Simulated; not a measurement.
# Sc5RhTe2, a composed functional: a self-consistent calculation at fixed positions

Program: an electronic-structure code (development build), plane waves with its own PAW datasets. The cell is a crystal's, with a point defect. It was generated, and needn't be a real material.

## Input

Lengths are in Å, energies in eV and positions fractional. Keys for the starting density, mixing and convergence are left out.

```yaml
crystal:
  lattice:
    - [3.515935, 6.497282, -0.035848]
    - [-4.103656, 6.836603, -0.043401]
    - [0.003756, -0.022752, 3.851215]
  atoms:
    - { symbol: Sc, position: [0.759271, 0.987358, 0.007913] }
    - { symbol: Sc, position: [0.999964, 0.227761, 0.039598] }
    - { symbol: Sc, position: [0.671923, 0.390035, 0.507059] }
    - { symbol: Sc, position: [0.370463, 0.007984, 0.479177] }
    - { symbol: Sc, position: [0.97819, 0.6241, 0.450706] }
    - { symbol: Rh, position: [0.017344, 0.999567, 0.496487] }
    - { symbol: Te, position: [0.336669, 0.301182, 0.026394] }
    - { symbol: Te, position: [0.687922, 0.673797, 0.000468] }
kpoints:
  mp_grid: { grid: [2, 2, 3], shift: [0, 0, 0] }
magnetization:
  spin_polarized: false
scf:
  occupations: { method: fermi_dirac }
hamiltonian:
  pseudopotentials: { kind: paw }
  xc:
    exchange: hjs_pbesol
    correlation: pbesol
    exx: { coeff: 0.26, omega: 0.23 }
basis:
  ecutwfc: 420
```

## Result

The hybrid ran on the mesh above. Its free energy and density were then corrected to a 3×3×5 mesh, by adding the change that a PBEsol run showed between the two meshes.

- Free energy: -30814.6594 eV per cell, -3851.8324 eV per atom (its zero depends on the PAW datasets)
- Valence electrons: 104
- k-points at the start of the run: 8
- Spin: not polarised

Electrons near each atom are the smooth valence density's integral over a sphere (radii in Å: Sc 1.40, Rh 1.40, Te 1.40). The spheres may overlap, only waves up to 11 Å⁻¹ are summed, and the values aren't ionic charges.

| Atom | Electrons |
|---|---|
| Sc 1 | 9.55 |
| Sc 2 | 9.78 |
| Sc 3 | 9.43 |
| Sc 4 | 9.50 |
| Sc 5 | 9.49 |
| Rh 6 | 16.36 |
| Te 7 | 14.29 |
| Te 8 | 14.36 |

Long-wave Fourier components of the smooth valence density, as its integral over the cell times exp(-iG·r), in electrons:

| h k l | d, Å | Re | Im |
|---|---|---|---|
| 0 1 0 | 6.863 | 10.9 | -9.50 |
| 1 1 0 | 6.647 | -7.37 | -6.11 |
| 1 0 0 | 6.358 | 11.3 | 11.5 |
| 1 2 0 | 3.984 | 14.6 | -8.87 |
| 0 0 1 | 3.851 | 2.45 | -7.46 |
| 1 -1 0 | 3.799 | 25.8 | -8.88 |
| 2 1 0 | 3.688 | 20.1 | 6.65 |
| 0 2 0 | 3.431 | 5.68 | -3.94 |
| 0 1 -1 | 3.369 | -7.37 | -6.41 |
| 1 1 -1 | 3.349 | -20.7 | 1.54 |
| 0 1 1 | 3.348 | -10.6 | -6.25 |
| 2 2 0 | 3.324 | 1.82 | -9.27 |
| 1 1 1 | 3.315 | -19.2 | 7.98 |
| 1 0 -1 | 3.301 | -10.7 | 9.33 |

This state isn't known to be the ground state.
